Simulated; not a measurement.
# Si2Fe4V2, HSE06: a self-consistent calculation at fixed positions

Program: an electronic-structure code (development build), plane waves with its own PAW datasets. The cell is strained, with displaced atoms. It was generated, and needn't be a real material.

## Input

Lengths are in Å, energies in eV and positions fractional. Keys for the starting density, mixing and convergence are left out.

```yaml
crystal:
  lattice:
    - [-2.765248, 5.544146, 2.770872]
    - [2.773159, -2.2e-05, 2.778827]
    - [2.780742, 2.783623, -0.007605]
  atoms:
    - { symbol: Si, position: [0.255175, 0.7346, 0.513626] }
    - { symbol: Si, position: [0.746164, 0.237131, 0.515381] }
    - { symbol: Fe, position: [0.133551, 0.382616, 0.229489] }
    - { symbol: Fe, position: [0.622071, 0.901593, 0.225303] }
    - { symbol: Fe, position: [0.36601, 0.10134, 0.761571] }
    - { symbol: Fe, position: [0.864504, 0.619222, 0.774596] }
    - { symbol: V, position: [0.004334, 0.002539, 0.998263] }
    - { symbol: V, position: [0.498015, 0.484124, 0.027397] }
kpoints:
  mp_grid: { grid: [2, 3, 3], shift: [0, 0, 0] }
magnetization:
  spin_polarized: false
scf:
  occupations: { method: fermi_dirac }
hamiltonian:
  pseudopotentials: { kind: paw }
  xc: hse06
basis:
  ecutwfc: 420
```

## Result

The hybrid ran on the mesh above. Its free energy and density were then corrected to a 3×5×6 mesh, by adding the change that a PBE run showed between the two meshes.

- Free energy: -25009.6364 eV per cell, -3126.2046 eV per atom (its zero depends on the PAW datasets)
- Valence electrons: 98
- k-points at the start of the run: 10
- Spin: not polarised

Electrons near each atom are the smooth valence density's integral over a sphere (radii in Å: Si 1.40, Fe 1.40, V 1.40). The spheres may overlap, only waves up to 11 Å⁻¹ are summed, and the values aren't ionic charges.

| Atom | Electrons |
|---|---|
| Si 1 | 4.15 |
| Si 2 | 4.08 |
| Fe 3 | 16.57 |
| Fe 4 | 16.63 |
| Fe 5 | 16.65 |
| Fe 6 | 16.52 |
| V 7 | 12.81 |
| V 8 | 12.94 |

Long-wave Fourier components of the smooth valence density, as the integral over the cell of the density times exp(-iG·r), in electrons:

| h k l | d, Å | Re | Im |
|---|---|---|---|
| 1 0 0 | 6.400 | -1.06 | -1.11 |
| 1 0 1 | 3.358 | -0.10 | 2.64 |
| 0 1 0 | 3.354 | 1.83 | -1.12 |
| 0 1 1 | 3.349 | -2.36 | 1.49 |
| 0 0 1 | 3.218 | 20.9 | -1.10 |
| 1 -1 0 | 3.206 | 11.9 | -0.76 |
| 1 1 1 | 3.206 | 15.4 | -0.68 |
| 2 0 0 | 3.200 | 11.0 | -0.34 |
| 1 1 0 | 2.781 | -26.2 | 0.09 |
| 2 0 1 | 2.778 | -26.5 | -4.27 |
| 1 -1 -1 | 2.775 | -26.4 | -0.17 |
| 1 0 -1 | 2.554 | 0.99 | -1.23 |
| 2 1 1 | 2.546 | -0.73 | -1.88 |
| 2 -1 0 | 2.544 | 3.09 | -0.54 |

This state isn't known to be the ground state. Spin polarisation was switched off, and a magnetic state may lie much lower.
